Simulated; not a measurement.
# Al8VFe4, r2SCAN: a self-consistent calculation at fixed positions

Program: an electronic-structure code (development build), plane waves with its own PAW datasets. The cell is a known structure type with other elements put in, at an estimated volume. It was generated, and needn't be a real material.

## Input

Lengths are in Å, energies in eV and positions fractional. Keys for the starting density, mixing and convergence are left out.

```yaml
crystal:
  lattice:
    - [0.0, 0.0, 4.907142]
    - [4.276307, -4.276307, 2.453571]
    - [4.276307, 4.276307, -2.453571]
  atoms:
    - { symbol: Al, position: [0.5, 0.785, 0.785] }
    - { symbol: Al, position: [0.285, 0.215, 0.785] }
    - { symbol: Al, position: [0.5, 0.215, 0.215] }
    - { symbol: Al, position: [0.715, 0.785, 0.215] }
    - { symbol: Al, position: [0.0, 0.344, 0.344] }
    - { symbol: Al, position: [0.344, 0.656, 0.344] }
    - { symbol: Al, position: [0.0, 0.656, 0.656] }
    - { symbol: Al, position: [0.656, 0.344, 0.656] }
    - { symbol: V, position: [0.0, 0.0, 0.0] }
    - { symbol: Fe, position: [0.5, 0.0, 0.5] }
    - { symbol: Fe, position: [0.5, 0.5, 0.0] }
    - { symbol: Fe, position: [0.0, 0.0, 0.5] }
    - { symbol: Fe, position: [0.0, 0.5, 0.0] }
kpoints:
  mp_grid: { grid: [4, 3, 3], shift: [0.5, 0.5, 0.5] }
magnetization:
  spin_polarized: false
scf:
  occupations: { method: cold, width: 0.0789 }
  lower_state_search: "off"
hamiltonian:
  pseudopotentials: { kind: paw }
  xc: r2scan
basis:
  ecutwfc: 500
```

## Result

- Free energy: -25184.3615 eV per cell, -1937.2586 eV per atom (its zero depends on the PAW datasets)
- Energy extrapolated to zero smearing: -25184.3569 eV per cell
- Valence electrons: 101
- k-points at the start of the run: 12
- Spin: not polarised

Electrons near each atom are the smooth valence density's integral over a sphere (radii in Å: Al 1.40, V 1.40, Fe 1.40). The spheres may overlap, only waves up to 11 Å⁻¹ are summed, and the values aren't ionic charges.

| Atom | Electrons |
|---|---|
| Al 1 | 2.54 |
| Al 2 | 2.54 |
| Al 3 | 2.54 |
| Al 4 | 2.54 |
| Al 5 | 2.35 |
| Al 6 | 2.35 |
| Al 7 | 2.35 |
| Al 8 | 2.35 |
| V 9 | 11.72 |
| Fe 10 | 16.13 |
| Fe 11 | 16.13 |
| Fe 12 | 16.13 |
| Fe 13 | 16.13 |

Long-wave Fourier components of the smooth valence density, as its integral over the cell times exp(-iG·r), in electrons:

| h k l | d, Å | Re | Im |
|---|---|---|---|
| 0 0 1 | 6.048 | 8.73 | 0.00 |
| 0 1 0 | 6.048 | 8.73 | 0.00 |
| 0 1 1 | 4.276 | -41.8 | 0.00 |
| 0 1 -1 | 4.276 | -41.8 | 0.00 |
| 1 0 0 | 4.256 | 8.06 | 0.00 |
| 1 0 -1 | 4.256 | 8.06 | 0.00 |
| 1 1 0 | 4.256 | 8.06 | 0.00 |
| 1 1 -1 | 4.256 | 8.06 | 0.00 |
| 0 0 2 | 3.024 | 51.7 | 0.00 |
| 0 2 0 | 3.024 | 51.7 | 0.00 |
| 1 0 1 | 3.017 | 8.07 | 0.00 |
| 1 0 -2 | 3.017 | 8.08 | 0.00 |
| 1 1 1 | 3.017 | 8.08 | 0.00 |
| 1 1 -2 | 3.017 | 8.08 | 0.00 |

This state isn't known to be the ground state.
